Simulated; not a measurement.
# WCs2Cl6B2EuRh3, PBE: a self-consistent calculation at fixed positions

Program: an electronic-structure code (development build), plane waves with its own PAW datasets. The cell is a stack of two films. It was generated, and needn't be a real material.

## Input

Lengths are in Å, energies in eV and positions fractional. Keys for the starting density, mixing and convergence are left out.

```yaml
crystal:
  lattice:
    - [6.281756, 0.012571, 0.019653]
    - [3.151765, 5.510137, 0.003601]
    - [0.032309, -0.011818, 10.39195]
  atoms:
    - { symbol: W, position: [0.676383, 0.980597, 0.358952] }
    - { symbol: Cs, position: [0.997269, 0.327708, 0.535162] }
    - { symbol: Cs, position: [0.336342, 0.655379, 0.178215] }
    - { symbol: Cl, position: [0.511642, 0.836786, 0.521002] }
    - { symbol: Cl, position: [0.831594, 0.672904, 0.191168] }
    - { symbol: Cl, position: [0.8371, 0.141969, 0.187417] }
    - { symbol: Cl, position: [0.521795, 0.295235, 0.522655] }
    - { symbol: Cl, position: [0.363613, 0.139384, 0.188286] }
    - { symbol: Cl, position: [0.981293, 0.830774, 0.522209] }
    - { symbol: B, position: [0.7582, 0.718832, 0.907267] }
    - { symbol: B, position: [0.425142, 0.383097, 0.907099] }
    - { symbol: Eu, position: [0.098998, 0.053554, 0.910746] }
    - { symbol: Rh, position: [0.598135, 0.044399, 0.807838] }
    - { symbol: Rh, position: [0.090302, 0.557376, 0.80434] }
    - { symbol: Rh, position: [0.5883, 0.549082, 0.807886] }
kpoints:
  mp_grid: { grid: [4, 3, 2], shift: [0.0, 0.0, 0.0] }
magnetization:
  spin_polarized: false
scf:
  occupations: { method: fermi_dirac }
  lower_state_search: "off"
hamiltonian:
  pseudopotentials: { kind: paw }
  xc: pbe
basis:
  ecutwfc: 420
```

## Result

- Free energy: -56489.2777 eV per cell, -3765.9518 eV per atom (its zero depends on the PAW datasets)
- Energy extrapolated to zero smearing: -56488.6337 eV per cell
- Valence electrons: 148
- k-points at the start of the run: 14
- Spin: not polarised

Electrons near each atom are the smooth valence density's integral over a sphere (radii in Å: W 1.40, Cs 1.40, Cl 1.28, B 1.15, Eu 1.40, Rh 1.40). The spheres may overlap, only waves up to 11 Å⁻¹ are summed, and the values aren't ionic charges.

| Atom | Electrons |
|---|---|
| W 1 | 12.32 |
| Cs 2 | 6.75 |
| Cs 3 | 6.75 |
| Cl 4 | 6.28 |
| Cl 5 | 6.27 |
| Cl 6 | 6.27 |
| Cl 7 | 6.27 |
| Cl 8 | 6.27 |
| Cl 9 | 6.28 |
| B 10 | 2.68 |
| B 11 | 2.68 |
| Eu 12 | 14.58 |
| Rh 13 | 16.14 |
| Rh 14 | 16.17 |
| Rh 15 | 16.17 |

Long-wave Fourier components of the smooth valence density, as its integral over the cell times exp(-iG·r), in electrons:

| h k l | d, Å | Re | Im |
|---|---|---|---|
| 0 0 1 | 10.392 | 10.3 | 26.0 |
| 0 1 0 | 5.504 | 10.5 | 3.39 |
| 1 1 0 | 5.465 | -9.40 | 13.6 |
| 1 0 0 | 5.446 | -8.49 | 13.8 |
| 0 0 2 | 5.196 | -21.4 | 32.0 |
| 0 1 -1 | 4.868 | -2.66 | 15.5 |
| 0 1 1 | 4.859 | -3.85 | -16.9 |
| 1 1 1 | 4.846 | 10.1 | -9.50 |
| 1 0 1 | 4.837 | 8.65 | -11.4 |
| 1 1 -1 | 4.829 | 5.97 | -8.90 |
| 1 0 -1 | 4.811 | 1.68 | -9.19 |
| 0 1 -2 | 3.783 | 13.0 | -14.3 |
| 0 1 2 | 3.774 | 10.1 | 3.13 |
| 1 1 2 | 3.774 | 2.64 | -16.9 |

This state isn't known to be the ground state.
